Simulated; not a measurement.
# In2Y2Au2, a composed functional: a self-consistent calculation at fixed positions

Program: an electronic-structure code (development build), plane waves with its own PAW datasets. The cell is a known structure type with other elements put in, then strained and with its atoms displaced. It was generated, and needn't be a real material.

## Input

Lengths are in Å, energies in eV and positions fractional. Keys for the starting density, mixing and convergence are left out.

```yaml
crystal:
  lattice:
    - [2.301067, 4.052215, 0.008804]
    - [-2.226753, 4.009309, -0.019079]
    - [0.044348, -0.009435, 7.151589]
  atoms:
    - { symbol: In, position: [0.661759, 0.668297, 0.483014] }
    - { symbol: In, position: [0.323622, 0.320512, 0.978447] }
    - { symbol: "Y", position: [0.99732, 0.993181, 0.261113] }
    - { symbol: "Y", position: [0.983937, 0.031815, 0.754726] }
    - { symbol: Au, position: [0.660207, 0.68348, 0.083921] }
    - { symbol: Au, position: [0.326532, 0.365264, 0.586072] }
kpoints:
  mp_grid: { grid: [5, 5, 3], shift: [0.5, 0.0, 0.5] }
magnetization:
  spin_polarized: false
scf:
  occupations: { method: methfessel_paxton, width: 0.0947 }
  lower_state_search: "off"
hamiltonian:
  pseudopotentials: { kind: paw }
  xc: { exchange: b88, correlation: pbe }
basis:
  ecutwfc: 420
```

## Result

- Free energy: -45343.9561 eV per cell, -7557.3260 eV per atom (its zero depends on the PAW datasets)
- Energy extrapolated to zero smearing: -45343.9558 eV per cell
- Valence electrons: 86
- k-points at the start of the run: 38
- Spin: not polarised

Electrons near each atom are the smooth valence density's integral over a sphere (radii in Å: In 1.40, Y 1.40, Au 1.40). The spheres may overlap, only waves up to 11 Å⁻¹ are summed, and the values aren't ionic charges.

| Atom | Electrons |
|---|---|
| In 1 | 11.73 |
| In 2 | 11.73 |
| Y 3 | 8.92 |
| Y 4 | 8.95 |
| Au 5 | 18.03 |
| Au 6 | 18.05 |

Long-wave Fourier components of the smooth valence density, as its integral over the cell times exp(-iG·r), in electrons:

| h k l | d, Å | Re | Im |
|---|---|---|---|
| 0 0 1 | 7.151 | -0.30 | 0.56 |
| 1 1 0 | 4.030 | -9.62 | 0.36 |
| 1 0 0 | 3.979 | -9.62 | -0.20 |
| 0 1 0 | 3.916 | -10.2 | 0.98 |
| 0 0 2 | 3.576 | 17.3 | -18.1 |
| 1 1 -1 | 3.515 | 8.99 | -6.99 |
| 1 1 1 | 3.507 | -16.3 | -4.99 |
| 1 0 1 | 3.491 | 12.5 | 5.21 |
| 1 0 -1 | 3.463 | -13.3 | 4.46 |
| 0 1 -1 | 3.452 | -11.2 | 5.69 |
| 0 1 1 | 3.417 | 17.4 | 1.80 |
| 1 1 -2 | 2.678 | -21.7 | -7.58 |
| 1 0 2 | 2.672 | -20.5 | 7.65 |
| 1 1 2 | 2.671 | -19.9 | 7.16 |

This state isn't known to be the ground state.
